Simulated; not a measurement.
# Fe2As2Sr, PBEsol: a self-consistent calculation at fixed positions

Program: an electronic-structure code (development build), plane waves with its own PAW datasets. The cell is a known structure type with other elements put in, at an estimated volume. It was generated, and needn't be a real material.

## Input

Lengths are in Å, energies in eV and positions fractional. Keys for the starting density, mixing and convergence are left out.

```yaml
crystal:
  lattice:
    - [1.95749393, 3.3904773, 0.0]
    - [-1.95749393, 3.3904773, 0.0]
    - [0.0, -2.26031854, 8.29683887]
  atoms:
    - { symbol: Fe, position: [0.0, 0.0, 0.0], spin: 4.0 }
    - { symbol: Fe, position: [0.5831, 0.5831, 0.7493], spin: 4.0 }
    - { symbol: As, position: [0.3848, 0.3848, 0.1544], spin: 0.0 }
    - { symbol: As, position: [0.2, 0.2, 0.6], spin: 0.0 }
    - { symbol: Sr, position: [0.7918, 0.7918, 0.3754], spin: 0.0 }
kpoints:
  mp_grid: { grid: [5, 5, 2], shift: [0.5, 0.5, 0.0] }
magnetization:
  spin_polarized: true
scf:
  occupations: { method: fermi_dirac, width: 0.0607 }
hamiltonian:
  pseudopotentials: { kind: paw }
  xc: pbesol
basis:
  ecutwfc: 420
```

## Result

- Free energy: -22014.8108 eV per cell, -4402.9622 eV per atom (its zero depends on the PAW datasets)
- Energy extrapolated to zero smearing: -22014.7817 eV per cell
- Valence electrons: 72
- k-points at the start of the run: 18
- Spin: collinear
- Total spin moment of the cell: about 6.2 μB

Electrons near each atom are the smooth valence density's integral over a sphere (radii in Å: Fe 1.40, As 1.40, Sr 1.40). The spheres may overlap, only waves up to 11 Å⁻¹ are summed, and the values aren't ionic charges. The spin moments are the program's own, from other spheres that don't overlap.

| Atom | Electrons | Spin moment, μB |
|---|---|---|
| Fe 1 | 15.05 | 3.03 |
| Fe 2 | 15.08 | 2.98 |
| As 3 | 14.13 | 0.02 |
| As 4 | 14.14 | 0.01 |
| Sr 5 | 8.23 | 0.01 |

Long-wave Fourier components of the smooth valence density, as its integral over the cell times exp(-iG·r), in electrons:

| h k l | d, Å | Re | Im |
|---|---|---|---|
| 0 0 1 | 8.297 | 5.43 | 5.62 |
| 0 0 2 | 4.148 | -0.60 | -16.4 |
| 0 1 0 | 3.360 | -1.80 | -6.38 |
| 1 0 0 | 3.360 | -1.80 | -6.38 |
| 1 1 -1 | 3.360 | -1.80 | 6.38 |
| 0 1 -1 | 3.271 | 6.10 | 3.39 |
| 1 0 -1 | 3.271 | 6.10 | 3.39 |
| 1 1 0 | 3.271 | 6.10 | -3.39 |
| 0 1 1 | 2.977 | 1.35 | -1.81 |
| 1 0 1 | 2.977 | 1.35 | -1.81 |
| 1 1 -2 | 2.977 | 1.35 | 1.81 |
| 0 1 -2 | 2.802 | 42.4 | -11.0 |
| 1 0 -2 | 2.802 | 42.4 | -11.0 |
| 1 1 1 | 2.802 | 42.4 | 11.0 |

This state isn't known to be the ground state.
